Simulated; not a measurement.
# Cd2I4, HSE06: a self-consistent calculation at fixed positions

Program: an electronic-structure code (development build), plane waves with its own PAW datasets. The cell is strained, with displaced atoms. It was generated, and needn't be a real material.

## Input

Lengths are in Å, energies in eV and positions fractional. Keys for the starting density, mixing and convergence are left out.

```yaml
crystal:
  lattice:
    - [6.153183, 3.671277, -0.094253]
    - [-2.039009, 3.650402, 0.045394]
    - [1.94424, 3.680401, 6.64824]
  atoms:
    - { symbol: Cd, position: [0.00194, 0.009762, 0.995735] }
    - { symbol: Cd, position: [0.512279, 0.492154, 0.99501] }
    - { symbol: I, position: [0.044485, 0.378746, 0.246549] }
    - { symbol: I, position: [0.542246, 0.875807, 0.24856] }
    - { symbol: I, position: [0.451782, 0.131176, 0.760305] }
    - { symbol: I, position: [0.959536, 0.627537, 0.750307] }
kpoints:
  mp_grid: { grid: [2, 3, 2], shift: [0, 0, 0] }
magnetization:
  spin_polarized: false
scf:
  occupations: { method: fermi_dirac }
hamiltonian:
  pseudopotentials: { kind: paw }
  xc: hse06
basis:
  ecutwfc: 420
```

## Result

The hybrid ran on the mesh above. Its free energy and density were then corrected to a 3×5×3 mesh, by adding the change that a PBE run showed between the two meshes.

- Free energy: -46590.2236 eV per cell, -7765.0373 eV per atom (its zero depends on the PAW datasets)
- Valence electrons: 108
- k-points at the start of the run: 8
- Spin: not polarised

Electrons near each atom are the smooth valence density's integral over a sphere (radii in Å: Cd 1.40, I 1.40). The spheres may overlap, only waves up to 11 Å⁻¹ are summed, and the values aren't ionic charges.

| Atom | Electrons |
|---|---|
| Cd 1 | 18.66 |
| Cd 2 | 18.66 |
| I 3 | 15.15 |
| I 4 | 15.15 |
| I 5 | 15.16 |
| I 6 | 15.16 |

Long-wave Fourier components of the smooth valence density, as its integral over the cell times exp(-iG·r), in electrons:

| h k l | d, Å | Re | Im |
|---|---|---|---|
| 0 0 1 | 6.670 | 37.7 | 0.99 |
| 1 0 0 | 6.381 | 0.20 | 0.27 |
| 1 0 1 | 6.240 | -0.21 | 1.01 |
| 0 1 1 | 4.013 | 0.80 | -2.55 |
| 0 1 0 | 3.962 | -0.38 | -1.77 |
| 1 0 -1 | 3.824 | -0.89 | 0.56 |
| 1 0 2 | 3.733 | 0.14 | -0.17 |
| 1 1 1 | 3.655 | 5.81 | 0.00 |
| 2 0 1 | 3.580 | 6.31 | -1.73 |
| 1 -1 0 | 3.564 | 7.19 | -1.66 |
| 0 0 2 | 3.335 | -15.3 | 2.46 |
| 1 1 2 | 3.214 | 64.2 | -1.06 |
| 1 1 0 | 3.198 | -9.29 | -0.76 |
| 2 0 0 | 3.190 | 64.0 | -2.28 |

This state isn't known to be the ground state.
